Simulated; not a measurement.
# K2Cu2Hf2S5Se, r2SCAN: a self-consistent calculation at fixed positions

Program: an electronic-structure code (development build), plane waves with its own PAW datasets. The cell is a crystal's, with a point defect. It was generated, and needn't be a real material.

## Input

Lengths are in Å, energies in eV and positions fractional. Keys for the starting density, mixing and convergence are left out.

```yaml
crystal:
  lattice:
    - [3.58141, 0.05886, 0.00495]
    - [1.67977, -6.62753, 0.072569]
    - [-0.013004, 0.097714, -9.766346]
  atoms:
    - { symbol: K, position: [0.711793, 0.527483, 0.721269] }
    - { symbol: K, position: [0.250125, 0.489847, 0.266572] }
    - { symbol: Cu, position: [0.377971, 0.087026, 0.751544] }
    - { symbol: Cu, position: [0.515976, 0.932532, 0.24959] }
    - { symbol: Hf, position: [0.015706, 0.011099, 0.995398] }
    - { symbol: Hf, position: [0.024454, 0.980096, 0.525205] }
    - { symbol: S, position: [0.017697, 0.872022, 0.74034] }
    - { symbol: Se, position: [0.946879, 0.111844, 0.275483] }
    - { symbol: S, position: [0.364909, 0.269605, 0.955733] }
    - { symbol: S, position: [0.667198, 0.730335, 0.447321] }
    - { symbol: S, position: [0.653821, 0.751704, 0.051495] }
    - { symbol: S, position: [0.396377, 0.237031, 0.543623] }
kpoints:
  mp_grid: { grid: [5, 3, 2], shift: [0.0, 0.0, 0.5] }
magnetization:
  spin_polarized: false
scf:
  occupations: { method: fermi_dirac, width: 0.0461 }
  lower_state_search: "off"
hamiltonian:
  pseudopotentials: { kind: paw }
  xc: r2scan
basis:
  ecutwfc: 500
```

## Result

- Free energy: -57835.6848 eV per cell, -4819.6404 eV per atom (its zero depends on the PAW datasets)
- Energy extrapolated to zero smearing: -57835.6846 eV per cell
- Valence electrons: 154
- k-points at the start of the run: 15
- Spin: not polarised

Electrons near each atom are the smooth valence density's integral over a sphere (radii in Å: K 1.40, Cu 1.40, Hf 1.40, S 1.32, Se 1.40). The spheres may overlap, only waves up to 11 Å⁻¹ are summed, and the values aren't ionic charges.

| Atom | Electrons |
|---|---|
| K 1 | 7.89 |
| K 2 | 7.91 |
| Cu 3 | 19.05 |
| Cu 4 | 19.29 |
| Hf 5 | 23.95 |
| Hf 6 | 24.34 |
| S 7 | 5.80 |
| Se 8 | 15.63 |
| S 9 | 5.49 |
| S 10 | 5.54 |
| S 11 | 5.50 |
| S 12 | 5.56 |

Long-wave Fourier components of the smooth valence density, as its integral over the cell times exp(-iG·r), in electrons:

| h k l | d, Å | Re | Im |
|---|---|---|---|
| 0 0 1 | 9.765 | -4.65 | -5.69 |
| 0 1 0 | 6.653 | 76.9 | -5.56 |
| 0 1 -1 | 5.552 | -6.97 | 0.65 |
| 0 1 1 | 5.446 | 7.61 | -7.15 |
| 0 0 2 | 4.882 | -7.41 | -2.47 |
| 0 1 -2 | 3.975 | 5.56 | 8.92 |
| 0 1 2 | 3.898 | 14.2 | 4.81 |
| 1 0 0 | 3.486 | 15.8 | -9.45 |
| 1 1 0 | 3.429 | 11.5 | -13.1 |
| 0 2 0 | 3.327 | 53.3 | -10.1 |
| 1 0 1 | 3.285 | 7.43 | -2.33 |
| 1 0 -1 | 3.281 | -10.2 | 0.97 |
| 0 0 3 | 3.255 | 11.8 | 17.2 |
| 1 1 -1 | 3.244 | -3.20 | 2.59 |

This state isn't known to be the ground state.
